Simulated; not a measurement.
# S8Cs2Bi4Pd2, r2SCAN: a self-consistent calculation at fixed positions

Program: an electronic-structure code (development build), plane waves with its own PAW datasets. The cell is a known structure type with other elements put in, at an estimated volume. It was generated, and needn't be a real material.

## Input

Lengths are in Å, energies in eV and positions fractional. Keys for the starting density, mixing and convergence are left out.

```yaml
crystal:
  lattice:
    - [4.06088, 0.0, 0.0]
    - [2.03044, -7.084854, 0.0]
    - [0.0, 0.0, -14.524648]
  atoms:
    - { symbol: S, position: [0.2542, 0.4916, 0.6383] }
    - { symbol: S, position: [0.7458, 0.5084, 0.1383] }
    - { symbol: Cs, position: [0.1073, 0.7854, 0.0] }
    - { symbol: Cs, position: [0.8927, 0.2146, 0.5] }
    - { symbol: S, position: [0.0059, 0.9882, 0.7649] }
    - { symbol: S, position: [0.9941, 0.0118, 0.2649] }
    - { symbol: S, position: [0.2576, 0.4848, 0.3566] }
    - { symbol: S, position: [0.7424, 0.5152, 0.8566] }
    - { symbol: Bi, position: [0.37843, 0.24314, 0.81339] }
    - { symbol: Bi, position: [0.62157, 0.75686, 0.31339] }
    - { symbol: Bi, position: [0.64671, 0.70658, 0.70381] }
    - { symbol: Bi, position: [0.35329, 0.29342, 0.20381] }
    - { symbol: S, position: [0.4147, 0.1706, 0.9883] }
    - { symbol: S, position: [0.5853, 0.8294, 0.4883] }
    - { symbol: Pd, position: [0.1556, 0.6888, 0.5101] }
    - { symbol: Pd, position: [0.8444, 0.3112, 0.0101] }
kpoints:
  mp_grid: { grid: [5, 3, 2], shift: [0.5, 0.5, 0.0] }
magnetization:
  spin_polarized: false
scf:
  occupations: { method: methfessel_paxton, width: 0.0524 }
  lower_state_search: "off"
hamiltonian:
  pseudopotentials: { kind: paw }
  xc: r2scan
basis:
  ecutwfc: 500
```

## Result

- Free energy: -82242.7286 eV per cell, -5140.1705 eV per atom (its zero depends on the PAW datasets)
- Energy extrapolated to zero smearing: -82242.7285 eV per cell
- Valence electrons: 162
- k-points at the start of the run: 16
- Spin: not polarised

Electrons near each atom are the smooth valence density's integral over a sphere (radii in Å: S 1.32, Cs 1.40, Bi 1.40, Pd 1.40). The spheres may overlap, only waves up to 11 Å⁻¹ are summed, and the values aren't ionic charges.

| Atom | Electrons |
|---|---|
| S 1 | 5.41 |
| S 2 | 5.41 |
| Cs 3 | 6.71 |
| Cs 4 | 6.71 |
| S 5 | 5.26 |
| S 6 | 5.26 |
| S 7 | 5.34 |
| S 8 | 5.34 |
| Bi 9 | 12.64 |
| Bi 10 | 12.64 |
| Bi 11 | 12.66 |
| Bi 12 | 12.66 |
| S 13 | 5.55 |
| S 14 | 5.55 |
| Pd 15 | 17.54 |
| Pd 16 | 17.54 |

Long-wave Fourier components of the smooth valence density, as its integral over the cell times exp(-iG·r), in electrons:

| h k l | d, Å | Re | Im |
|---|---|---|---|
| 0 0 2 | 7.262 | 3.11 | 3.56 |
| 0 1 0 | 7.085 | -20.5 | 0.00 |
| 0 1 1 | 6.368 | -2.42 | -41.2 |
| 0 1 -1 | 6.368 | 2.42 | -41.2 |
| 0 1 2 | 5.071 | -5.36 | 7.96 |
| 0 1 -2 | 5.071 | -5.36 | -7.96 |
| 0 1 3 | 3.997 | 1.97 | 9.30 |
| 0 1 -3 | 3.997 | -1.97 | 9.30 |
| 1 0 0 | 3.904 | -2.89 | 0.00 |
| 1 1 0 | 3.904 | -2.90 | 0.00 |
| 1 0 1 | 3.770 | -0.55 | 12.9 |
| 1 0 -1 | 3.770 | 0.55 | 12.9 |
| 1 1 1 | 3.770 | 0.55 | -12.9 |
| 1 1 -1 | 3.770 | -0.55 | -12.9 |

This state isn't known to be the ground state.
